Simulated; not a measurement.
# Ge2Cd4Si2Li, a composed functional: a self-consistent calculation at fixed positions

Program: an electronic-structure code (development build), plane waves with its own PAW datasets. The cell is a known structure type with other elements put in, at an estimated volume. It was generated, and needn't be a real material.

## Input

Lengths are in Å, energies in eV and positions fractional. Keys for the starting density, mixing and convergence are left out.

```yaml
crystal:
  lattice:
    - [4.12178, 0.0, 0.0]
    - [2.06089, -10.47166, 0.0]
    - [0.0, 0.0, -4.34466]
  atoms:
    - { symbol: Ge, position: [0.16537, 0.66926, 0.0] }
    - { symbol: Ge, position: [0.83463, 0.33074, 0.0] }
    - { symbol: Cd, position: [0.05651, 0.88698, 0.5] }
    - { symbol: Cd, position: [0.94349, 0.11302, 0.5] }
    - { symbol: Cd, position: [0.4433, 0.1134, 0.0] }
    - { symbol: Cd, position: [0.5567, 0.8866, 0.0] }
    - { symbol: Si, position: [0.28647, 0.42706, 0.5] }
    - { symbol: Si, position: [0.71353, 0.57294, 0.5] }
    - { symbol: Li, position: [0.0, 0.0, 0.0] }
kpoints:
  mp_grid: { grid: [3, 1, 3], shift: [0, 0, 0] }
magnetization:
  spin_polarized: false
scf:
  occupations: { method: fermi_dirac, width: 0.0334 }
hamiltonian:
  pseudopotentials: { kind: paw }
  xc:
    exchange: pbe
    correlation: pbe
    exx: { coeff: 0.243, omega: 0.195 }
basis:
  ecutwfc: 420
```

## Result

The hybrid ran on the mesh above. Its free energy and density were then corrected to a 5×2×4 mesh, by adding the change that a PBE run showed between the two meshes.

- Free energy: -43094.5204 eV per cell, -4788.2800 eV per atom (its zero depends on the PAW datasets)
- Valence electrons: 119
- k-points at the start of the run: 4
- Spin: not polarised

Electrons near each atom are the smooth valence density's integral over a sphere (radii in Å: Ge 1.40, Cd 1.40, Si 1.40, Li 1.40). The spheres may overlap, only waves up to 11 Å⁻¹ are summed, and the values aren't ionic charges.

| Atom | Electrons |
|---|---|
| Ge 1 | 12.49 |
| Ge 2 | 12.49 |
| Cd 3 | 18.96 |
| Cd 4 | 18.96 |
| Cd 5 | 18.99 |
| Cd 6 | 18.99 |
| Si 7 | 2.91 |
| Si 8 | 2.91 |
| Li 9 | 3.85 |

Long-wave Fourier components of the smooth valence density, as its integral over the cell times exp(-iG·r), in electrons:

| h k l | d, Å | Re | Im |
|---|---|---|---|
| 0 1 0 | 10.472 | 41.6 | 0.00 |
| 0 2 0 | 5.236 | 3.11 | 0.00 |
| 0 0 1 | 4.345 | 20.9 | 0.00 |
| 1 0 0 | 4.044 | 12.7 | 0.00 |
| 1 1 0 | 4.044 | 12.6 | 0.00 |
| 0 1 1 | 4.013 | -5.14 | 0.00 |
| 0 1 -1 | 4.013 | -5.14 | 0.00 |
| 1 2 0 | 3.549 | -16.8 | 0.00 |
| 1 -1 0 | 3.549 | -16.8 | 0.00 |
| 0 3 0 | 3.491 | -8.96 | 0.00 |
| 0 2 1 | 3.344 | -10.5 | 0.00 |
| 0 2 -1 | 3.344 | -10.5 | 0.00 |
| 1 0 1 | 2.960 | -38.0 | 0.00 |
| 1 0 -1 | 2.960 | -38.0 | 0.00 |

This state isn't known to be the ground state.
